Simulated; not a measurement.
# Cs2S4Ag6, r2SCAN: a self-consistent calculation at fixed positions

Program: an electronic-structure code (development build), plane waves with its own PAW datasets. The cell is strained, with displaced atoms. It was generated, and needn't be a real material.

## Input

Lengths are in Å, energies in eV and positions fractional. Keys for the starting density, mixing and convergence are left out.

```yaml
crystal:
  lattice:
    - [-0.002394, 4.457058, -0.00296]
    - [8.311638, -2.233005, -0.01811]
    - [3.625516, 0.003715, -8.497024]
  atoms:
    - { symbol: Cs, position: [0.109247, 0.269776, 0.95441] }
    - { symbol: Cs, position: [0.89018, 0.741314, 0.065848] }
    - { symbol: S, position: [0.179209, 0.39356, 0.259379] }
    - { symbol: S, position: [0.816925, 0.631898, 0.668051] }
    - { symbol: Ag, position: [0.583936, 0.2069, 0.340017] }
    - { symbol: Ag, position: [0.474207, 0.836184, 0.664013] }
    - { symbol: Ag, position: [0.701753, 0.345243, 0.586949] }
    - { symbol: Ag, position: [0.291397, 0.634983, 0.445652] }
    - { symbol: Ag, position: [0.071167, 0.117304, 0.585134] }
    - { symbol: Ag, position: [0.950589, 0.884989, 0.368582] }
    - { symbol: S, position: [0.467134, 0.005288, 0.755079] }
    - { symbol: S, position: [0.512942, 0.978627, 0.19036] }
kpoints:
  mp_grid: { grid: [4, 3, 2], shift: [0.0, 0.5, 0.0] }
magnetization:
  spin_polarized: false
scf:
  occupations: { method: methfessel_paxton, width: 0.0823 }
  lower_state_search: "off"
hamiltonian:
  pseudopotentials: { kind: paw }
  xc: r2scan
basis:
  ecutwfc: 500
```

## Result

- Free energy: -60622.0046 eV per cell, -5051.8337 eV per atom (its zero depends on the PAW datasets)
- Energy extrapolated to zero smearing: -60622.0046 eV per cell
- Valence electrons: 156
- k-points at the start of the run: 14
- Spin: not polarised

Electrons near each atom are the smooth valence density's integral over a sphere (radii in Å: Cs 1.40, S 1.32, Ag 1.40). The spheres may overlap, only waves up to 11 Å⁻¹ are summed, and the values aren't ionic charges.

| Atom | Electrons |
|---|---|
| Cs 1 | 6.69 |
| Cs 2 | 6.70 |
| S 3 | 5.17 |
| S 4 | 5.17 |
| Ag 5 | 17.96 |
| Ag 6 | 18.49 |
| Ag 7 | 17.93 |
| Ag 8 | 17.86 |
| Ag 9 | 17.99 |
| Ag 10 | 17.96 |
| S 11 | 5.88 |
| S 12 | 5.24 |

Long-wave Fourier components of the smooth valence density, as the integral over the cell of the density times exp(-iG·r), in electrons:

| h k l | d, Å | Re | Im |
|---|---|---|---|
| 0 0 1 | 8.488 | -65.1 | -1.87 |
| 0 1 0 | 7.636 | 20.1 | -2.24 |
| 0 1 1 | 7.283 | -6.58 | 2.70 |
| 0 1 -1 | 4.811 | -2.90 | 1.22 |
| 0 1 2 | 4.550 | -19.1 | -3.89 |
| 1 -1 0 | 4.280 | -9.98 | 0.30 |
| 1 0 0 | 4.277 | -5.34 | 2.63 |
| 0 0 2 | 4.244 | 5.53 | -8.21 |
| 0 2 1 | 4.148 | 3.67 | 6.76 |
| 1 0 1 | 4.003 | 4.35 | -7.63 |
| 1 -1 -1 | 4.002 | 16.3 | 4.75 |
| 0 2 0 | 3.818 | -24.0 | 5.71 |
| 1 -1 1 | 3.664 | -1.87 | -3.48 |
| 1 0 -1 | 3.659 | 4.96 | 6.44 |

This state isn't known to be the ground state.
